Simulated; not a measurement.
# Au6Ge2Sr2, r2SCANh: a self-consistent calculation at fixed positions

Program: an electronic-structure code (development build), plane waves with its own PAW datasets. The cell matches entry 4117645 of the Crystallography Open Database, at 1.006 times its volume per atom.

## Input

Lengths are in Å, energies in eV and positions fractional. Keys for the starting density, mixing and convergence are left out.

```yaml
crystal:
  lattice:
    - [6.286117, 0.0, 0.0]
    - [0.0, 6.286117, 0.0]
    - [0.0, 0.0, 5.504924]
  atoms:
    - { symbol: Au, position: [0.0, 0.5, 0.5] }
    - { symbol: Au, position: [0.0, 0.0, 0.5] }
    - { symbol: Au, position: [0.5, 0.0, 0.5] }
    - { symbol: Au, position: [0.5, 0.5, 0.5] }
    - { symbol: Au, position: [0.25, 0.25, 0.82128] }
    - { symbol: Au, position: [0.75, 0.75, 0.17872] }
    - { symbol: Ge, position: [0.25, 0.25, 0.2683] }
    - { symbol: Ge, position: [0.75, 0.75, 0.7317] }
    - { symbol: Sr, position: [0.25, 0.75, 0.0] }
    - { symbol: Sr, position: [0.75, 0.25, 0.0] }
kpoints:
  mp_grid: { grid: [2, 2, 2], shift: [0, 0, 0] }
magnetization:
  spin_polarized: false
scf:
  occupations: { method: fermi_dirac, width: 0.0136 }
hamiltonian:
  pseudopotentials: { kind: paw }
  xc: r2scanh
basis:
  ecutwfc: 500
```

## Result

The hybrid ran on the mesh above. Its free energy and density were then corrected to a 3×3×3 mesh, by adding the change that an r2SCAN run showed between the two meshes.

- Free energy: -94694.2641 eV per cell, -9469.4264 eV per atom (its zero depends on the PAW datasets)
- Valence electrons: 162
- k-points at the start of the run: 6
- Spin: not polarised

Electrons near each atom are the smooth valence density's integral over a sphere (radii in Å: Au 1.40, Ge 1.40, Sr 1.40). The spheres may overlap, only waves up to 11 Å⁻¹ are summed, and the values aren't ionic charges.

| Atom | Electrons |
|---|---|
| Au 1 | 17.94 |
| Au 2 | 17.94 |
| Au 3 | 17.94 |
| Au 4 | 17.94 |
| Au 5 | 17.97 |
| Au 6 | 17.97 |
| Ge 7 | 13.22 |
| Ge 8 | 13.22 |
| Sr 9 | 7.99 |
| Sr 10 | 7.99 |

Long-wave Fourier components of the smooth valence density, as its integral over the cell times exp(-iG·r), in electrons:

| h k l | d, Å | Re | Im |
|---|---|---|---|
| 0 0 1 | 5.505 | -38.9 | 0.00 |
| 1 1 0 | 4.445 | -40.1 | 0.00 |
| 1 -1 0 | 4.445 | 40.1 | 0.00 |
| 0 1 1 | 4.141 | 3.93 | 0.00 |
| 0 1 -1 | 4.141 | -3.93 | 0.00 |
| 1 0 1 | 4.141 | 3.93 | 0.00 |
| 1 0 -1 | 4.141 | -3.93 | 0.00 |
| 1 1 1 | 3.458 | 1.54 | 0.00 |
| 1 1 -1 | 3.458 | 1.54 | 0.00 |
| 1 -1 1 | 3.458 | -1.54 | 0.00 |
| 1 -1 -1 | 3.458 | -1.54 | 0.00 |
| 0 2 0 | 3.143 | -4.92 | 0.00 |
| 2 0 0 | 3.143 | -4.92 | 0.00 |
| 0 0 2 | 2.752 | 20.1 | 0.00 |

This state isn't known to be the ground state.
